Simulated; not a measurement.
# Si4Co4Tb2, LDA: a self-consistent calculation at fixed positions

Program: an electronic-structure code (development build), plane waves with its own PAW datasets. The cell is strained, with displaced atoms. It was generated, and needn't be a real material.

## Input

Lengths are in Å, energies in eV and positions fractional. Keys for the starting density, mixing and convergence are left out.

```yaml
crystal:
  lattice:
    - [0.113612, 7.703004, 0.099448]
    - [3.906145, 0.056806, -0.110165]
    - [2.119549, 1.891833, -4.882111]
  atoms:
    - { symbol: Si, position: [0.185919, 0.381762, 0.247239] }
    - { symbol: Si, position: [0.699612, 0.402037, 0.239759] }
    - { symbol: Si, position: [0.315373, 0.637849, 0.767477] }
    - { symbol: Si, position: [0.80359, 0.59654, 0.758412] }
    - { symbol: Co, position: [0.372503, 0.258063, 0.490866] }
    - { symbol: Co, position: [0.889067, 0.264488, 0.474564] }
    - { symbol: Co, position: [0.122631, 0.750268, 0.50723] }
    - { symbol: Co, position: [0.631043, 0.738759, 0.498927] }
    - { symbol: Tb, position: [0.994998, 0.013431, 0.010131] }
    - { symbol: Tb, position: [0.502997, 0.020256, 0.00317] }
kpoints:
  mp_grid: { grid: [3, 5, 4], shift: [0.0, 0.0, 0.0] }
magnetization:
  spin_polarized: false
scf:
  occupations: { method: fermi_dirac }
  lower_state_search: "off"
hamiltonian:
  pseudopotentials: { kind: paw }
  xc: lda
basis:
  ecutwfc: 420
```

## Result

- Free energy: -42151.5276 eV per cell, -4215.1528 eV per atom (its zero depends on the PAW datasets)
- Energy extrapolated to zero smearing: -42150.6740 eV per cell
- Valence electrons: 122
- k-points at the start of the run: 31
- Spin: not polarised

Electrons near each atom are the smooth valence density's integral over a sphere (radii in Å: Si 1.40, Co 1.39, Tb 1.40). The spheres may overlap, only waves up to 11 Å⁻¹ are summed, and the values aren't ionic charges.

| Atom | Electrons |
|---|---|
| Si 1 | 4.04 |
| Si 2 | 3.92 |
| Si 3 | 3.81 |
| Si 4 | 3.87 |
| Co 5 | 17.02 |
| Co 6 | 17.18 |
| Co 7 | 17.04 |
| Co 8 | 17.11 |
| Tb 9 | 17.03 |
| Tb 10 | 17.01 |

Long-wave Fourier components of the smooth valence density, as its integral over the cell times exp(-iG·r), in electrons:

| h k l | d, Å | Re | Im |
|---|---|---|---|
| 1 0 0 | 7.222 | 1.78 | 0.42 |
| 1 0 1 | 4.884 | -0.13 | -0.29 |
| 0 0 1 | 4.845 | -28.8 | -3.99 |
| 0 1 1 | 3.692 | 21.1 | -3.67 |
| 2 0 0 | 3.611 | 22.8 | 0.23 |
| 0 1 0 | 3.548 | 18.2 | -2.64 |
| 2 0 1 | 3.545 | 23.7 | -0.56 |
| 1 0 -1 | 3.500 | -2.80 | 2.72 |
| 1 1 1 | 3.490 | 0.16 | 2.12 |
| 1 -1 0 | 3.349 | 1.50 | -0.65 |
| 1 -1 -1 | 3.116 | -3.45 | 1.14 |
| 1 1 0 | 3.043 | -1.12 | -0.84 |
| 2 1 1 | 2.782 | -23.4 | -2.13 |
| 2 -1 0 | 2.699 | -23.2 | 3.98 |

This state isn't known to be the ground state.
